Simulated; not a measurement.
# Si2Cl2, a composed functional: a self-consistent calculation at fixed positions

Program: an electronic-structure code (development build), plane waves with its own PAW datasets. The cell is a known structure type with other elements put in, at an estimated volume. It was generated, and needn't be a real material.

## Input

Lengths are in Å, energies in eV and positions fractional. Keys for the starting density, mixing and convergence are left out.

```yaml
crystal:
  lattice:
    - [3.823763, 0.0, 0.0]
    - [1.911881, -5.390988, 0.0]
    - [0.0, 0.0, -4.382056]
  atoms:
    - { symbol: Si, position: [0.392, 0.216, 0.75] }
    - { symbol: Si, position: [0.608, 0.784, 0.25] }
    - { symbol: Cl, position: [0.1333, 0.7334, 0.75] }
    - { symbol: Cl, position: [0.8667, 0.2666, 0.25] }
kpoints:
  mp_grid: { grid: [3, 2, 3], shift: [0, 0, 0] }
magnetization:
  spin_polarized: false
scf:
  occupations: { method: fermi_dirac }
hamiltonian:
  pseudopotentials: { kind: paw }
  xc: { exchange: pbe, correlation: pbe, exx: { coeff: 0.053 } }
basis:
  ecutwfc: 420
```

## Result

The hybrid ran on the mesh above. Its free energy and density were then corrected to a 5×4×4 mesh, by adding the change that a PBE run showed between the two meshes.

- Free energy: -3429.0624 eV per cell, -857.2656 eV per atom (its zero depends on the PAW datasets)
- Valence electrons: 22
- k-points at the start of the run: 8
- Spin: not polarised

Electrons near each atom are the smooth valence density's integral over a sphere (radii in Å: Si 1.40, Cl 1.28). The spheres may overlap, only waves up to 11 Å⁻¹ are summed, and the values aren't ionic charges.

| Atom | Electrons |
|---|---|
| Si 1 | 2.60 |
| Si 2 | 2.60 |
| Cl 3 | 6.12 |
| Cl 4 | 6.12 |

Long-wave Fourier components of the smooth valence density, as its integral over the cell times exp(-iG·r), in electrons:

| h k l | d, Å | Re | Im |
|---|---|---|---|
| 0 1 0 | 5.391 | -0.04 | 0.00 |
| 1 0 0 | 3.604 | 3.39 | 0.00 |
| 1 1 0 | 3.604 | 3.39 | 0.00 |
| 0 1 1 | 3.400 | -5.61 | 0.00 |
| 0 1 -1 | 3.400 | 5.61 | 0.00 |
| 1 0 1 | 2.783 | 5.53 | 0.00 |
| 1 0 -1 | 2.783 | -5.53 | 0.00 |
| 1 1 1 | 2.783 | -5.53 | 0.00 |
| 1 1 -1 | 2.783 | 5.53 | 0.00 |
| 0 2 0 | 2.696 | -6.78 | 0.00 |
| 1 2 0 | 2.619 | -4.04 | 0.00 |
| 1 -1 0 | 2.619 | -4.04 | 0.00 |
| 0 2 1 | 2.296 | 1.09 | 0.00 |
| 0 2 -1 | 2.296 | -1.09 | 0.00 |

This state isn't known to be the ground state.
